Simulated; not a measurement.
# F6TiCs2Na, PBE +U: a self-consistent calculation at fixed positions

Program: an electronic-structure code (development build), plane waves with its own PAW datasets. The cell is a known structure type with other elements put in, at an estimated volume. It was generated, and needn't be a real material.

## Input

Lengths are in Å, energies in eV and positions fractional. Keys for the starting density, mixing and convergence are left out.

```yaml
crystal:
  lattice:
    - [0.0, 6.08178466, 0.0]
    - [6.08178466, 0.0, 0.0]
    - [3.04089233, 3.04089233, -4.45209245]
  atoms:
    - { symbol: F, position: [0.231, 0.231, 0.538] }
    - { symbol: F, position: [0.769, 0.769, 0.462] }
    - { symbol: Ti, position: [0.0, 0.0, 0.0] }
    - { symbol: Cs, position: [0.75, 0.25, 0.5] }
    - { symbol: Cs, position: [0.25, 0.75, 0.5] }
    - { symbol: F, position: [0.221, 0.221, 0.0] }
    - { symbol: F, position: [0.221, 0.779, 0.0] }
    - { symbol: F, position: [0.779, 0.779, 0.0] }
    - { symbol: F, position: [0.779, 0.221, 0.0] }
    - { symbol: Na, position: [0.5, 0.5, 0.0] }
kpoints:
  mp_grid: { grid: [4, 4, 4], shift: [0.0, 0.0, 0.5] }
magnetization:
  spin_polarized: true
scf:
  occupations: { method: fermi_dirac }
hamiltonian:
  pseudopotentials: { kind: paw }
  xc: pbe
  hubbard:
    projectors: all-electron-ortho-atomic
    sites:
      - { species: Ti, l: d, u_eff: 4.23 }
      - { species: F, l: p, u_eff: 0.0 }
    v: [{ species: [Ti, F], l: [d, p], v: 1.1, r_cut: 2.281 }]
basis:
  ecutwfc: 420
```

## Result

- Free energy: -20189.9973 eV per cell, -2018.9997 eV per atom (its zero depends on the PAW datasets)
- Energy extrapolated to zero smearing: -20189.9973 eV per cell
- Valence electrons: 81
- k-points at the start of the run: 32 (the crystal's symmetry wasn't imposed)
- Spin: collinear
- Total spin moment of the cell: about 1.0 μB

Electrons near each atom are the smooth valence density's integral over a sphere (radii in Å: F 0.96, Ti 1.40, Cs 1.40, Na 1.40). The spheres may overlap, only waves up to 11 Å⁻¹ are summed, and the values aren't ionic charges. The spin moments are the program's own, from other spheres that don't overlap.

| Atom | Electrons | Spin moment, μB |
|---|---|---|
| F 1 | 6.72 | 0.01 |
| F 2 | 6.72 | 0.01 |
| Ti 3 | 11.90 | 0.68 |
| Cs 4 | 6.72 | 0.00 |
| Cs 5 | 6.72 | 0.00 |
| F 6 | 6.75 | 0.00 |
| F 7 | 6.75 | 0.00 |
| F 8 | 6.75 | 0.00 |
| F 9 | 6.75 | 0.00 |
| Na 10 | 8.28 | 0.00 |

Long-wave Fourier components of the smooth valence density, as its integral over the cell times exp(-iG·r), in electrons:

| h k l | d, Å | Re | Im |
|---|---|---|---|
| 0 1 0 | 5.022 | 8.06 | 0.00 |
| 0 1 1 | 5.022 | 8.06 | 0.00 |
| 1 0 0 | 5.022 | 8.03 | 0.00 |
| 1 0 1 | 5.022 | 8.03 | 0.00 |
| 0 0 1 | 4.452 | 19.1 | 0.00 |
| 1 1 1 | 4.301 | 19.7 | 0.00 |
| 1 -1 0 | 4.301 | 19.7 | 0.00 |
| 1 1 0 | 3.093 | 10.3 | 0.00 |
| 1 1 2 | 3.093 | 10.3 | 0.00 |
| 1 -1 1 | 3.093 | 10.3 | 0.00 |
| 1 -1 -1 | 3.093 | 10.3 | 0.00 |
| 0 2 1 | 3.041 | 10.6 | 0.00 |
| 2 0 1 | 3.041 | 10.4 | 0.00 |
| 0 1 2 | 2.667 | 0.35 | 0.00 |

This state isn't known to be the ground state.
